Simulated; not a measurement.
# GdO2Rb, a composed functional: a self-consistent calculation at fixed positions

Program: an electronic-structure code (development build), plane waves with its own PAW datasets. The cell is strained, with displaced atoms. It was generated, and needn't be a real material.

## Input

Lengths are in Å, energies in eV and positions fractional. Keys for the starting density, mixing and convergence are left out.

```yaml
crystal:
  lattice:
    - [3.553567, -0.003215, 0.00029]
    - [-1.779568, 3.073627, 0.00333]
    - [-1.777178, 1.032996, 6.532924]
  atoms:
    - { symbol: Gd, position: [0.508383, 0.528383, 0.517829], spin: 7.0 }
    - { symbol: O, position: [0.243559, 0.774075, 0.636782] }
    - { symbol: O, position: [0.79688, 0.215598, 0.340867] }
    - { symbol: Rb, position: [0.96881, 0.991729, 0.993462] }
kpoints:
  mp_grid: { grid: [4, 4, 2], shift: [0, 0, 0] }
magnetization:
  spin_polarized: true
scf:
  occupations: { method: fermi_dirac, width: 0.0164 }
hamiltonian:
  pseudopotentials: { kind: paw }
  xc:
    exchange: hjs_pbesol
    correlation: pbesol
    exx: { coeff: 0.239, omega: 0.283 }
basis:
  ecutwfc: 420
```

## Result

The hybrid ran on the mesh above. Its free energy and density were then corrected to a 6×6×3 mesh, by adding the change that a PBEsol run showed between the two meshes.

- Free energy: -13619.2171 eV per cell, -3404.8043 eV per atom (its zero depends on the PAW datasets)
- Valence electrons: 39
- k-points at the start of the run: 20
- Spin: collinear
- Total spin moment of the cell: about 7.0 μB

Electrons near each atom are the smooth valence density's integral over a sphere (radii in Å: Gd 1.40, O 0.95, Rb 1.40). The spheres may overlap, only waves up to 11 Å⁻¹ are summed, and the values aren't ionic charges. The spin moments are the program's own, from other spheres that don't overlap.

| Atom | Electrons | Spin moment, μB |
|---|---|---|
| Gd 1 | 16.11 | 6.68 |
| O 2 | 5.80 | -0.02 |
| O 3 | 5.67 | -0.01 |
| Rb 4 | 7.49 | 0.00 |

Long-wave Fourier components of the smooth valence density, as its integral over the cell times exp(-iG·r), in electrons:

| h k l | d, Å | Re | Im |
|---|---|---|---|
| 0 0 1 | 6.532 | -15.2 | 1.47 |
| 0 0 2 | 3.266 | 12.6 | -2.53 |
| 1 -1 -1 | 3.042 | -3.42 | -2.63 |
| 1 0 0 | 3.037 | -4.83 | 1.19 |
| 0 1 0 | 3.034 | -4.44 | 2.13 |
| 1 -1 0 | 2.936 | 5.74 | 3.22 |
| 0 1 1 | 2.933 | 5.72 | -3.38 |
| 1 0 -1 | 2.932 | 6.27 | 2.81 |
| 1 -1 -2 | 2.608 | 16.8 | 1.83 |
| 1 0 1 | 2.605 | 18.1 | -1.05 |
| 0 1 -1 | 2.600 | 18.2 | -0.76 |
| 0 1 2 | 2.420 | 1.80 | 4.89 |
| 1 -1 1 | 2.420 | 0.75 | -0.12 |
| 1 0 -2 | 2.417 | 1.18 | -2.92 |

This state isn't known to be the ground state.
